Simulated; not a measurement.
# Te4Cd2I2, HSE06: a self-consistent calculation at fixed positions

Program: an electronic-structure code (development build), plane waves with its own PAW datasets. The cell is a known structure type with other elements put in, then strained and with its atoms displaced. It was generated, and needn't be a real material.

## Input

Lengths are in Å, energies in eV and positions fractional. Keys for the starting density, mixing and convergence are left out.

```yaml
crystal:
  lattice:
    - [4.041599, 0.093967, -0.01157]
    - [0.291421, 12.781804, 0.20772]
    - [-0.013524, 0.078289, 4.70134]
  atoms:
    - { symbol: Te, position: [0.489489, 0.071852, 0.20837] }
    - { symbol: Te, position: [0.534787, 0.423793, 0.218471] }
    - { symbol: Te, position: [0.507522, 0.927268, 0.802088] }
    - { symbol: Te, position: [0.47087, 0.585738, 0.833079] }
    - { symbol: Cd, position: [0.039225, 0.997823, 0.504333] }
    - { symbol: Cd, position: [0.050818, 0.496151, 0.521361] }
    - { symbol: I, position: [0.012973, 0.2609, 0.734587] }
    - { symbol: I, position: [0.998548, 0.744634, 0.258363] }
kpoints:
  mp_grid: { grid: [3, 1, 3], shift: [0, 0, 0] }
magnetization:
  spin_polarized: false
scf:
  occupations: { method: fermi_dirac, width: 0.0552 }
hamiltonian:
  pseudopotentials: { kind: paw }
  xc: hse06
basis:
  ecutwfc: 420
```

## Result

The hybrid ran on the mesh above. Its free energy and density were then corrected to a 5×2×4 mesh, by adding the change that a PBE run showed between the two meshes.

- Free energy: -59487.6520 eV per cell, -7435.9565 eV per atom (its zero depends on the PAW datasets)
- Valence electrons: 138
- k-points at the start of the run: 5
- Spin: not polarised

Electrons near each atom are the smooth valence density's integral over a sphere (radii in Å: Te 1.40, Cd 1.40, I 1.40). The spheres may overlap, only waves up to 11 Å⁻¹ are summed, and the values aren't ionic charges.

| Atom | Electrons |
|---|---|
| Te 1 | 14.20 |
| Te 2 | 14.15 |
| Te 3 | 14.21 |
| Te 4 | 14.12 |
| Cd 5 | 19.08 |
| Cd 6 | 18.94 |
| I 7 | 15.08 |
| I 8 | 15.08 |

Long-wave Fourier components of the smooth valence density, as its integral over the cell times exp(-iG·r), in electrons:

| h k l | d, Å | Re | Im |
|---|---|---|---|
| 0 1 0 | 12.766 | -0.93 | 0.70 |
| 0 2 0 | 6.383 | 37.8 | 1.62 |
| 0 0 1 | 4.699 | -19.2 | 0.98 |
| 0 1 1 | 4.458 | 4.18 | 2.19 |
| 0 1 -1 | 4.364 | -6.12 | 3.96 |
| 0 3 0 | 4.255 | 7.79 | -0.54 |
| 1 0 0 | 4.038 | 9.53 | -9.50 |
| 1 1 0 | 3.902 | -1.46 | -0.22 |
| 0 2 1 | 3.846 | -22.9 | -3.15 |
| 1 -1 0 | 3.800 | -2.28 | 1.29 |
| 0 2 -1 | 3.726 | -18.9 | -4.40 |
| 1 2 0 | 3.486 | -22.3 | -4.63 |
| 1 -2 0 | 3.344 | -13.6 | -9.37 |
| 0 3 1 | 3.208 | -57.1 | 4.70 |

This state isn't known to be the ground state.
